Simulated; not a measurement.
# Ca2Ni2Ge2H2, revPBE: a self-consistent calculation at fixed positions

Program: an electronic-structure code (development build), plane waves with its own PAW datasets. The cell is strained, with displaced atoms. It was generated, and needn't be a real material.

## Input

Lengths are in Å, energies in eV and positions fractional. Keys for the starting density, mixing and convergence are left out.

```yaml
crystal:
  lattice:
    - [4.011593, -0.026715, 0.001789]
    - [-0.026715, 3.955913, 0.0416]
    - [0.00347, 0.08068, 7.671999]
  atoms:
    - { symbol: Ca, position: [0.25327, 0.264276, 0.140223] }
    - { symbol: Ca, position: [0.743385, 0.787111, 0.833405] }
    - { symbol: Ni, position: [0.759558, 0.230556, 0.493746] }
    - { symbol: Ni, position: [0.263974, 0.755395, 0.509827] }
    - { symbol: Ge, position: [0.253012, 0.233558, 0.660244] }
    - { symbol: Ge, position: [0.74387, 0.747446, 0.334942] }
    - { symbol: H, position: [0.758896, 0.283465, 0.995494] }
    - { symbol: H, position: [0.266351, 0.743284, 0.00554] }
kpoints:
  mp_grid: { grid: [5, 5, 3], shift: [0.5, 0.0, 0.5] }
magnetization:
  spin_polarized: false
scf:
  occupations: { method: fermi_dirac }
  lower_state_search: "off"
hamiltonian:
  pseudopotentials: { kind: paw }
  xc: revpbe
basis:
  ecutwfc: 420
```

## Result

- Free energy: -23960.2965 eV per cell, -2995.0371 eV per atom (its zero depends on the PAW datasets)
- Energy extrapolated to zero smearing: -23960.2463 eV per cell
- Valence electrons: 86
- k-points at the start of the run: 38
- Spin: not polarised

Electrons near each atom are the smooth valence density's integral over a sphere (radii in Å: Ca 1.40, Ni 1.38, Ge 1.40, H 0.66). The spheres may overlap, only waves up to 11 Å⁻¹ are summed, and the values aren't ionic charges.

| Atom | Electrons |
|---|---|
| Ca 1 | 8.48 |
| Ca 2 | 8.48 |
| Ni 3 | 17.80 |
| Ni 4 | 17.83 |
| Ge 5 | 13.23 |
| Ge 6 | 13.13 |
| H 7 | 0.66 |
| H 8 | 0.67 |

Long-wave Fourier components of the smooth valence density, as its integral over the cell times exp(-iG·r), in electrons:

| h k l | d, Å | Re | Im |
|---|---|---|---|
| 0 0 1 | 7.671 | -35.9 | 1.02 |
| 1 0 0 | 4.011 | -1.55 | 0.01 |
| 0 1 0 | 3.955 | 4.09 | 0.02 |
| 0 0 2 | 3.835 | 17.0 | -1.79 |
| 1 0 1 | 3.556 | 9.46 | -0.71 |
| 1 0 -1 | 3.553 | -8.54 | -0.58 |
| 0 1 1 | 3.546 | 3.63 | 2.00 |
| 0 1 -1 | 3.486 | -8.87 | -3.48 |
| 1 -1 0 | 2.835 | 1.37 | 4.01 |
| 1 1 0 | 2.798 | -1.30 | -0.74 |
| 0 1 2 | 2.783 | -22.2 | -1.44 |
| 1 0 2 | 2.774 | -28.8 | -2.04 |
| 1 0 -2 | 2.771 | 28.7 | -1.99 |
| 0 1 -2 | 2.725 | 23.8 | -2.55 |

This state isn't known to be the ground state.
